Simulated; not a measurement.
# RhO3Bi, LDA +U: a self-consistent calculation at fixed positions

Program: an electronic-structure code (development build), plane waves with its own PAW datasets. The cell is a known structure type with other elements put in, at an estimated volume. It was generated, and needn't be a real material.

## Input

Lengths are in Å, energies in eV and positions fractional. Keys for the starting density, mixing and convergence are left out.

```yaml
crystal:
  lattice:
    - [4.14902266, 0.0, 0.0]
    - [0.0, 4.14902266, 0.0]
    - [0.0, 0.0, 4.14902266]
  atoms:
    - { symbol: Rh, position: [0.0, 0.0, 0.0], spin: 4.0 }
    - { symbol: O, position: [0.5, 0.0, 0.0] }
    - { symbol: O, position: [0.0, 0.5, 0.0] }
    - { symbol: O, position: [0.0, 0.0, 0.5] }
    - { symbol: Bi, position: [0.5, 0.5, 0.5] }
kpoints:
  mp_grid: { grid: [4, 4, 4], shift: [0.0, 0.0, 0.0] }
magnetization:
  spin_polarized: true
scf:
  occupations: { method: gaussian, width: 0.0187 }
hamiltonian:
  pseudopotentials: { kind: paw }
  xc: lda
  hubbard:
    projectors: all-electron-ortho-atomic
    sites: [{ species: Rh, l: d, u_eff: 1.77 }]
basis:
  ecutwfc: 420
```

## Result

- Free energy: -20023.8859 eV per cell, -4004.7772 eV per atom (its zero depends on the PAW datasets)
- Energy extrapolated to zero smearing: -20023.8856 eV per cell
- Valence electrons: 50
- k-points at the start of the run: 10
- Spin: collinear
- Total spin moment of the cell: about 0.0 μB

Electrons near each atom are the smooth valence density's integral over a sphere (radii in Å: Rh 1.40, O 0.95, Bi 1.40). The spheres may overlap, only waves up to 11 Å⁻¹ are summed, and the values aren't ionic charges. The spin moments are the program's own, from other spheres that don't overlap.

| Atom | Electrons | Spin moment, μB |
|---|---|---|
| Rh 1 | 16.41 | 0.01 |
| O 2 | 5.50 | 0.00 |
| O 3 | 5.50 | 0.00 |
| O 4 | 5.50 | 0.00 |
| Bi 5 | 12.32 | 0.00 |

Eigenvalues of the Hubbard occupation matrices (spin up; spin down):

- Rh 1 4d: 0.46 0.46 0.95 0.95 0.95; 0.46 0.46 0.94 0.94 0.94

Long-wave Fourier components of the smooth valence density, as its integral over the cell times exp(-iG·r), in electrons:

| h k l | d, Å | Re | Im |
|---|---|---|---|
| 0 0 1 | 4.149 | 7.98 | 0.00 |
| 0 1 0 | 4.149 | 7.98 | 0.00 |
| 1 0 0 | 4.149 | 7.98 | 0.00 |
| 0 1 1 | 2.934 | 13.6 | 0.00 |
| 0 1 -1 | 2.934 | 13.6 | 0.00 |
| 1 0 1 | 2.934 | 13.6 | 0.00 |
| 1 0 -1 | 2.934 | 13.6 | 0.00 |
| 1 1 0 | 2.934 | 13.6 | 0.00 |
| 1 -1 0 | 2.934 | 13.6 | 0.00 |
| 1 1 1 | 2.395 | -8.40 | 0.00 |
| 1 1 -1 | 2.395 | -8.40 | 0.00 |
| 1 -1 1 | 2.395 | -8.40 | 0.00 |
| 1 -1 -1 | 2.395 | -8.40 | 0.00 |
| 0 0 2 | 2.075 | 21.0 | 0.00 |

This state isn't known to be the ground state.
